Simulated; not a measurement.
# SmP, r2SCAN +U with spin-orbit coupling: a self-consistent calculation at fixed positions

Program: an electronic-structure code (development build), plane waves with its own PAW datasets. The cell is a known structure type with other elements put in, at an estimated volume. It was generated, and needn't be a real material.

## Input

Lengths are in Å, energies in eV and positions fractional. Keys for the starting density, mixing and convergence are left out.

```yaml
crystal:
  lattice:
    - [0.0, 2.8236679, 2.8236679]
    - [2.8236679, 0.0, 2.8236679]
    - [2.8236679, 2.8236679, 0.0]
  atoms:
    - { symbol: Sm, position: [0.0, 0.0, 0.0] }
    - { symbol: P, position: [0.5, 0.5, 0.5] }
kpoints:
  mp_grid: { grid: [6, 6, 6], shift: [0.0, 0.0, 0.0] }
magnetization:
  noncollinear: true
  spin_orbit: true
scf:
  occupations: { method: fermi_dirac, width: 0.0447 }
hamiltonian:
  pseudopotentials: { kind: paw_fr }
  xc: r2scan
  hubbard:
    projectors: all-electron-ortho-atomic
    sites: [{ species: Sm, l: f, u_eff: 6.14 }]
basis:
  ecutwfc: 500
```

## Result

- Free energy: -8996.2541 eV per cell, -4498.1270 eV per atom (its zero depends on the PAW datasets)
- Energy extrapolated to zero smearing: -8996.2462 eV per cell
- Valence electrons: 21
- k-points at the start of the run: 112 (the crystal's symmetry wasn't imposed)
- Spin: spinor wavefunctions, with every site's spin moment under 0.01 μB

Electrons near each atom are the smooth valence density's integral over a sphere (radii in Å: Sm 1.40, P 1.39). The spheres may overlap, only waves up to 11 Å⁻¹ are summed, and the values aren't ionic charges.

| Atom | Electrons |
|---|---|
| Sm 1 | 13.82 |
| P 2 | 4.65 |

Eigenvalues of the Hubbard occupation matrices (spin and orbital together):

- Sm 1 4f: 0.00 0.00 0.00 0.00 0.00 0.00 0.01 0.01 0.81 0.81 0.97 0.97 0.99 0.99

Long-wave Fourier components of the smooth valence density, as its integral over the cell times exp(-iG·r), in electrons:

| h k l | d, Å | Re | Im |
|---|---|---|---|
| 0 0 1 | 3.260 | 7.20 | 0.00 |
| 0 1 0 | 3.260 | 7.25 | 0.00 |
| 1 0 0 | 3.260 | 7.20 | 0.00 |
| 1 1 1 | 3.260 | 7.20 | 0.00 |
| 0 1 1 | 2.824 | 9.80 | 0.00 |
| 1 0 1 | 2.824 | 9.80 | 0.00 |
| 1 1 0 | 2.824 | 9.80 | 0.00 |
| 0 1 -1 | 1.997 | 5.40 | 0.00 |
| 1 0 -1 | 1.997 | 5.40 | 0.00 |
| 1 1 2 | 1.997 | 5.40 | 0.00 |
| 1 2 1 | 1.997 | 5.40 | 0.00 |
| 1 -1 0 | 1.997 | 5.40 | 0.00 |
| 2 1 1 | 1.997 | 5.40 | 0.00 |
| 0 1 2 | 1.703 | 3.77 | 0.00 |

A later search on this cell and these settings reached a state 2895 meV per atom lower, so the state above isn't the ground state. An open f shell has many self-consistent states, and a run often ends in a higher one.
